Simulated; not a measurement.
# Ni4N6, a composed functional: a self-consistent calculation at fixed positions

Program: an electronic-structure code (development build), plane waves with its own PAW datasets. The cell is a known structure type with other elements put in, at an estimated volume. It was generated, and needn't be a real material.

## Input

Lengths are in Å, energies in eV and positions fractional. Keys for the starting density, mixing and convergence are left out.

```yaml
crystal:
  lattice:
    - [2.50171154, 4.33309077, 0.0]
    - [-2.50171154, 4.33309077, 0.0]
    - [-2.50171154, 1.44436062, 4.55405386]
  atoms:
    - { symbol: Ni, position: [0.35534, 0.28932, 0.06602] }
    - { symbol: Ni, position: [0.14466, 0.71068, 0.43398] }
    - { symbol: Ni, position: [0.64466, 0.71068, 0.93398] }
    - { symbol: Ni, position: [0.85534, 0.28932, 0.56602] }
    - { symbol: "N", position: [0.5556, 0.1944, 0.75] }
    - { symbol: "N", position: [0.25, 0.8056, 0.75] }
    - { symbol: "N", position: [0.9444, 0.5, 0.75] }
    - { symbol: "N", position: [0.4444, 0.8056, 0.25] }
    - { symbol: "N", position: [0.75, 0.1944, 0.25] }
    - { symbol: "N", position: [0.0556, 0.5, 0.25] }
kpoints:
  mp_grid: { grid: [4, 5, 4], shift: [0.5, 0.0, 0.0] }
magnetization:
  spin_polarized: false
scf:
  occupations: { method: methfessel_paxton, width: 0.01 }
  lower_state_search: "off"
hamiltonian:
  pseudopotentials: { kind: paw }
  xc: { exchange: { rpw86: 0.74, slater: 0.26 }, correlation: pbesol }
basis:
  ecutwfc: 420
```

## Result

- Free energy: -25655.5199 eV per cell, -2565.5520 eV per atom (its zero depends on the PAW datasets)
- Energy extrapolated to zero smearing: -25655.5199 eV per cell
- Valence electrons: 102
- k-points at the start of the run: 40
- Spin: not polarised

Electrons near each atom are the smooth valence density's integral over a sphere (radii in Å: Ni 1.38, N 1.02). The spheres may overlap, only waves up to 11 Å⁻¹ are summed, and the values aren't ionic charges.

| Atom | Electrons |
|---|---|
| Ni 1 | 18.27 |
| Ni 2 | 18.27 |
| Ni 3 | 18.27 |
| Ni 4 | 18.27 |
| N 5 | 4.65 |
| N 6 | 4.65 |
| N 7 | 4.65 |
| N 8 | 4.65 |
| N 9 | 4.65 |
| N 10 | 4.65 |

Long-wave Fourier components of the smooth valence density, as its integral over the cell times exp(-iG·r), in electrons:

| h k l | d, Å | Re | Im |
|---|---|---|---|
| 0 1 0 | 3.659 | -16.6 | 0.00 |
| 1 0 -1 | 3.659 | -16.6 | 0.00 |
| 1 1 1 | 3.659 | -16.6 | 0.00 |
| 0 1 2 | 2.682 | -42.8 | 0.00 |
| 1 0 1 | 2.682 | -42.8 | 0.00 |
| 1 1 -1 | 2.682 | -42.8 | 0.00 |
| 1 2 1 | 2.502 | 40.8 | 0.00 |
| 1 -1 -1 | 2.502 | 40.8 | 0.00 |
| 2 1 0 | 2.502 | 40.8 | 0.00 |
| 0 0 2 | 2.277 | 16.2 | 0.00 |
| 1 2 0 | 2.193 | 11.7 | 0.00 |
| 1 -1 0 | 2.193 | -11.7 | 0.00 |
| 1 -1 -2 | 2.193 | 11.7 | 0.00 |
| 2 1 1 | 2.193 | 11.7 | 0.00 |

This state isn't known to be the ground state.
